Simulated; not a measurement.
# EuSi6, r2SCAN: a self-consistent calculation at fixed positions

Program: an electronic-structure code (development build), plane waves with its own PAW datasets. The cell is a known structure type with other elements put in, at an estimated volume. It was generated, and needn't be a real material.

## Input

Lengths are in Å, energies in eV and positions fractional. Keys for the starting density, mixing and convergence are left out.

```yaml
crystal:
  lattice:
    - [5.113595, 0.0, 0.0]
    - [0.0, 5.113595, 0.0]
    - [0.0, 0.0, 5.113595]
  atoms:
    - { symbol: Eu, position: [0.0, 0.0, 0.0] }
    - { symbol: Si, position: [0.5, 0.5, 0.207] }
    - { symbol: Si, position: [0.5, 0.5, 0.793] }
    - { symbol: Si, position: [0.207, 0.5, 0.5] }
    - { symbol: Si, position: [0.793, 0.5, 0.5] }
    - { symbol: Si, position: [0.5, 0.207, 0.5] }
    - { symbol: Si, position: [0.5, 0.793, 0.5] }
kpoints:
  mp_grid: { grid: [4, 4, 4], shift: [0.5, 0.5, 0.5] }
magnetization:
  spin_polarized: false
scf:
  occupations: { method: fermi_dirac }
  lower_state_search: standard
hamiltonian:
  pseudopotentials: { kind: paw }
  xc: r2scan
basis:
  ecutwfc: 500
```

## Result

- Free energy: -12596.6320 eV per cell, -1799.5189 eV per atom (its zero depends on the PAW datasets)
- Energy extrapolated to zero smearing: -12596.5246 eV per cell
- Valence electrons: 41
- k-points at the start of the run: 32 (the crystal's symmetry wasn't imposed)
- Spin: not polarised

Electrons near each atom are the smooth valence density's integral over a sphere (radii in Å: Eu 1.40, Si 1.40). The spheres may overlap, only waves up to 11 Å⁻¹ are summed, and the values aren't ionic charges.

| Atom | Electrons |
|---|---|
| Eu 1 | 14.61 |
| Si 2 | 4.63 |
| Si 3 | 4.63 |
| Si 4 | 4.63 |
| Si 5 | 4.63 |
| Si 6 | 4.63 |
| Si 7 | 4.63 |

Long-wave Fourier components of the smooth valence density, as its integral over the cell times exp(-iG·r), in electrons:

| h k l | d, Å | Re | Im |
|---|---|---|---|
| 0 0 1 | 5.114 | 4.21 | 0.00 |
| 0 1 0 | 5.114 | 4.21 | 0.00 |
| 1 0 0 | 5.114 | 4.21 | 0.00 |
| 0 1 1 | 3.616 | 12.7 | 0.00 |
| 0 1 -1 | 3.616 | 12.7 | 0.00 |
| 1 0 1 | 3.616 | 12.7 | 0.00 |
| 1 0 -1 | 3.616 | 12.7 | 0.00 |
| 1 1 0 | 3.616 | 12.7 | 0.00 |
| 1 -1 0 | 3.616 | 12.7 | 0.00 |
| 1 1 1 | 2.952 | 11.0 | 0.00 |
| 1 1 -1 | 2.952 | 11.0 | 0.00 |
| 1 -1 1 | 2.952 | 11.0 | 0.00 |
| 1 -1 -1 | 2.952 | 11.0 | 0.00 |
| 0 0 2 | 2.557 | 9.97 | 0.00 |

This state isn't known to be the ground state.
